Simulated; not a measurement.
# Ni4Cs4F12, r2SCAN: a self-consistent calculation at fixed positions

Program: an electronic-structure code (development build), plane waves with its own PAW datasets. The cell is disordered. It was generated, and needn't be a real material.

## Input

Lengths are in Å, energies in eV and positions fractional. Keys for the starting density, mixing and convergence are left out.

```yaml
crystal:
  lattice:
    - [7.753529, -0.172646, -1.093382]
    - [-1.193721, 7.720483, 0.978404]
    - [0.817284, 0.133213, 6.076198]
  atoms:
    - { symbol: Ni, position: [0.801007, 0.407524, 0.656514] }
    - { symbol: Ni, position: [0.378985, 0.766734, 0.984018] }
    - { symbol: Ni, position: [0.756875, 0.635833, 0.252776] }
    - { symbol: Ni, position: [0.122682, 0.601893, 0.805263] }
    - { symbol: Cs, position: [0.120929, 0.488079, 0.325525] }
    - { symbol: Cs, position: [0.294694, 0.968419, 0.508407] }
    - { symbol: Cs, position: [0.806789, 0.026658, 0.489372] }
    - { symbol: Cs, position: [0.452349, 0.360652, 0.930536] }
    - { symbol: F, position: [0.464231, 0.458466, 0.465524] }
    - { symbol: F, position: [0.565423, 0.763951, 0.745375] }
    - { symbol: F, position: [0.311347, 0.002221, 0.039897] }
    - { symbol: F, position: [0.771355, 0.27483, 0.101743] }
    - { symbol: F, position: [0.484412, 0.613246, 0.244826] }
    - { symbol: F, position: [0.538928, 0.88791, 0.212024] }
    - { symbol: F, position: [0.740441, 0.364631, 0.330462] }
    - { symbol: F, position: [0.884699, 0.677962, 0.551346] }
    - { symbol: F, position: [0.898263, 0.155515, 0.99045] }
    - { symbol: F, position: [0.944343, 0.379524, 0.943442] }
    - { symbol: F, position: [0.092873, 0.168999, 0.115533] }
    - { symbol: F, position: [0.409655, 0.643852, 0.606931] }
kpoints:
  mp_grid: { grid: [3, 3, 3], shift: [0.0, 0.5, 0.5] }
magnetization:
  spin_polarized: false
scf:
  occupations: { method: cold, width: 0.0885 }
  lower_state_search: "off"
hamiltonian:
  pseudopotentials: { kind: paw }
  xc: r2scan
basis:
  ecutwfc: 500
```

## Result

- Free energy: -55819.1447 eV per cell, -2790.9572 eV per atom (its zero depends on the PAW datasets)
- Energy extrapolated to zero smearing: -55819.1342 eV per cell
- Valence electrons: 192
- k-points at the start of the run: 14
- Spin: not polarised

Electrons near each atom are the smooth valence density's integral over a sphere (radii in Å: Ni 1.38, Cs 1.40, F 0.96). The spheres may overlap, only waves up to 11 Å⁻¹ are summed, and the values aren't ionic charges.

| Atom | Electrons |
|---|---|
| Ni 1 | 17.16 |
| Ni 2 | 17.27 |
| Ni 3 | 17.02 |
| Ni 4 | 17.12 |
| Cs 5 | 6.74 |
| Cs 6 | 6.70 |
| Cs 7 | 6.70 |
| Cs 8 | 6.71 |
| F 9 | 6.66 |
| F 10 | 6.66 |
| F 11 | 6.68 |
| F 12 | 6.69 |
| F 13 | 6.67 |
| F 14 | 6.69 |
| F 15 | 6.70 |
| F 16 | 6.69 |
| F 17 | 6.62 |
| F 18 | 6.75 |
| F 19 | 6.62 |
| F 20 | 6.65 |

Long-wave Fourier components of the smooth valence density, as the integral over the cell of the density times exp(-iG·r), in electrons:

| h k l | d, Å | Re | Im |
|---|---|---|---|
| 1 0 0 | 7.690 | -6.73 | 14.9 |
| 0 1 0 | 7.670 | -44.4 | 21.9 |
| 0 0 1 | 6.084 | 12.6 | -3.52 |
| 1 -1 0 | 6.033 | -33.0 | 11.0 |
| 0 1 1 | 5.087 | 11.5 | -15.3 |
| 1 1 0 | 4.979 | 12.5 | -48.9 |
| 1 0 1 | 4.811 | 16.1 | -11.0 |
| 1 0 -1 | 4.732 | -15.8 | -35.6 |
| 0 1 -1 | 4.500 | 19.0 | 7.92 |
| 1 -1 -1 | 4.479 | -15.6 | 49.6 |
| 1 -1 1 | 4.112 | -22.8 | -8.08 |
| 1 1 1 | 4.040 | -11.3 | -7.87 |
| 2 0 0 | 3.845 | -12.2 | 30.5 |
| 0 2 0 | 3.835 | -3.56 | -10.5 |

This state isn't known to be the ground state. Spin polarisation was switched off, and a magnetic state may lie much lower.
